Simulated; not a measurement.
# Pd4La2Al5Sm, r2SCAN +U: a self-consistent calculation at fixed positions

Program: an electronic-structure code (development build), plane waves with its own PAW datasets. The cell is a crystal's, with a point defect. It was generated, and needn't be a real material.

## Input

Lengths are in Å, energies in eV and positions fractional. Keys for the starting density, mixing and convergence are left out.

```yaml
crystal:
  lattice:
    - [5.759333, 0.037443, 0.008097]
    - [-2.841027, 4.999147, 4.420297]
    - [2.853453, -4.950718, 4.373737]
  atoms:
    - { symbol: Pd, position: [0.334409, 0.827656, 0.162902] }
    - { symbol: Pd, position: [0.333567, 0.329961, 0.659259] }
    - { symbol: Pd, position: [0.669882, 0.656297, 0.328793] }
    - { symbol: Pd, position: [0.666023, 0.166548, 0.831866] }
    - { symbol: La, position: [0.995916, 0.999337, 0.001883] }
    - { symbol: La, position: [0.001758, 0.500614, 0.497783] }
    - { symbol: Al, position: [0.50158, 0.248006, 0.255149] }
    - { symbol: Al, position: [0.495911, 0.747549, 0.753939] }
    - { symbol: Al, position: [0.499472, 0.497343, 0.989788] }
    - { symbol: Al, position: [0.492298, 0.003567, 0.504436] }
    - { symbol: Sm, position: [0.995211, 0.493381, 0.002193] }
    - { symbol: Al, position: [0.989611, 0.000293, 0.498607] }
kpoints:
  mp_grid: { grid: [4, 3, 3], shift: [0.0, 0.0, 0.5] }
magnetization:
  spin_polarized: false
scf:
  occupations: { method: fermi_dirac }
hamiltonian:
  pseudopotentials: { kind: paw }
  xc: r2scan
  hubbard:
    projectors: all-electron-ortho-atomic
    sites: [{ species: Sm, l: f, u_eff: 3.78 }]
basis:
  ecutwfc: 500
```

## Result

- Free energy: -51434.6285 eV per cell, -4286.2190 eV per atom (its zero depends on the PAW datasets)
- Energy extrapolated to zero smearing: -51434.5076 eV per cell
- Valence electrons: 125
- k-points at the start of the run: 19
- Spin: not polarised

Electrons near each atom are the smooth valence density's integral over a sphere (radii in Å: Pd 1.40, La 1.40, Al 1.40, Sm 1.40). The spheres may overlap, only waves up to 11 Å⁻¹ are summed, and the values aren't ionic charges.

| Atom | Electrons |
|---|---|
| Pd 1 | 17.35 |
| Pd 2 | 17.38 |
| Pd 3 | 17.35 |
| Pd 4 | 17.36 |
| La 5 | 8.12 |
| La 6 | 8.12 |
| Al 7 | 2.08 |
| Al 8 | 2.05 |
| Al 9 | 2.13 |
| Al 10 | 1.99 |
| Sm 11 | 14.12 |
| Al 12 | 1.98 |

Eigenvalues of the Hubbard occupation matrices (for one spin):

- Sm 11 4f: 0.01 0.01 0.01 0.01 0.94 0.96 0.96

Long-wave Fourier components of the smooth valence density, as its integral over the cell times exp(-iG·r), in electrons:

| h k l | d, Å | Re | Im |
|---|---|---|---|
| 0 1 0 | 6.636 | -12.7 | -1.04 |
| 0 0 1 | 6.564 | 11.5 | -0.59 |
| 1 0 0 | 5.017 | -8.59 | 0.67 |
| 0 1 -1 | 4.993 | -29.6 | -0.57 |
| 1 -1 1 | 4.961 | -30.8 | 0.91 |
| 1 0 1 | 4.824 | 10.6 | 0.43 |
| 1 -1 0 | 4.812 | -10.7 | -0.72 |
| 0 1 1 | 4.397 | 52.6 | 3.06 |
| 1 1 0 | 3.499 | -8.34 | -0.62 |
| 1 0 -1 | 3.473 | 8.60 | 1.20 |
| 1 -2 1 | 3.456 | 11.3 | -0.34 |
| 1 -1 2 | 3.440 | -7.79 | 0.36 |
| 1 1 1 | 3.320 | -22.9 | -1.78 |
| 0 2 0 | 3.318 | -5.41 | -0.76 |

This state isn't known to be the ground state.
